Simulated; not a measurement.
# Te2Tm2, PBE: a self-consistent calculation at fixed positions

Program: an electronic-structure code (development build), plane waves with its own PAW datasets. The cell matches entry 1539394 of the Crystallography Open Database, at 1.045 times its volume per atom.

## Input

Lengths are in Å, energies in eV and positions fractional. Keys for the starting density, mixing and convergence are left out.

```yaml
crystal:
  lattice:
    - [3.21565646, 3.21565646, 6.43131292]
    - [6.43131292, 3.21565646, 3.21565646]
    - [3.21565646, 6.43131292, 3.21565646]
  atoms:
    - { symbol: Te, position: [0.0, 0.0, 0.0] }
    - { symbol: Te, position: [0.5, 0.5, 0.5] }
    - { symbol: Tm, position: [0.25, 0.25, 0.25] }
    - { symbol: Tm, position: [0.75, 0.75, 0.75] }
kpoints:
  mp_grid: { grid: [5, 5, 5], shift: [0.5, 0.5, 0.5] }
magnetization:
  spin_polarized: true
scf:
  occupations: { method: fermi_dirac }
hamiltonian:
  pseudopotentials: { kind: paw }
  xc: pbe
basis:
  ecutwfc: 420
```

## Result

- Free energy: -39789.3624 eV per cell, -9947.3406 eV per atom (its zero depends on the PAW datasets)
- Energy extrapolated to zero smearing: -39789.1427 eV per cell
- Valence electrons: 78
- k-points at the start of the run: 19
- Spin: collinear
- Total spin moment of the cell: about 2.2 μB

Electrons near each atom are the smooth valence density's integral over a sphere (radii in Å: Te 1.40, Tm 1.40). The spheres may overlap, only waves up to 11 Å⁻¹ are summed, and the values aren't ionic charges. The spin moments are the program's own, from other spheres that don't overlap.

| Atom | Electrons | Spin moment, μB |
|---|---|---|
| Te 1 | 14.25 | 0.00 |
| Te 2 | 14.25 | 0.00 |
| Tm 3 | 20.75 | 1.14 |
| Tm 4 | 20.75 | 1.14 |

Long-wave Fourier components of the smooth valence density, as its integral over the cell times exp(-iG·r), in electrons:

| h k l | d, Å | Re | Im |
|---|---|---|---|
| 1 1 0 | 3.713 | -12.8 | 0.00 |
| 0 1 1 | 3.713 | -12.8 | 0.00 |
| 1 0 1 | 3.713 | -12.8 | 0.00 |
| 2 2 2 | 3.713 | -12.8 | 0.00 |
| 2 1 1 | 3.216 | 52.7 | 0.00 |
| 1 2 1 | 3.216 | 52.7 | 0.00 |
| 1 1 2 | 3.216 | 52.7 | 0.00 |
| 1 0 -1 | 2.274 | 40.3 | 0.00 |
| 1 -1 0 | 2.274 | 40.3 | 0.00 |
| 3 2 3 | 2.274 | 40.3 | 0.00 |
| 3 3 2 | 2.274 | 40.3 | 0.00 |
| 0 1 -1 | 2.274 | 40.3 | 0.00 |
| 2 3 3 | 2.274 | 40.3 | 0.00 |
| 3 2 1 | 1.939 | -11.4 | 0.00 |

This state isn't known to be the ground state. An open f shell has many self-consistent states, and a run often ends in a higher one.
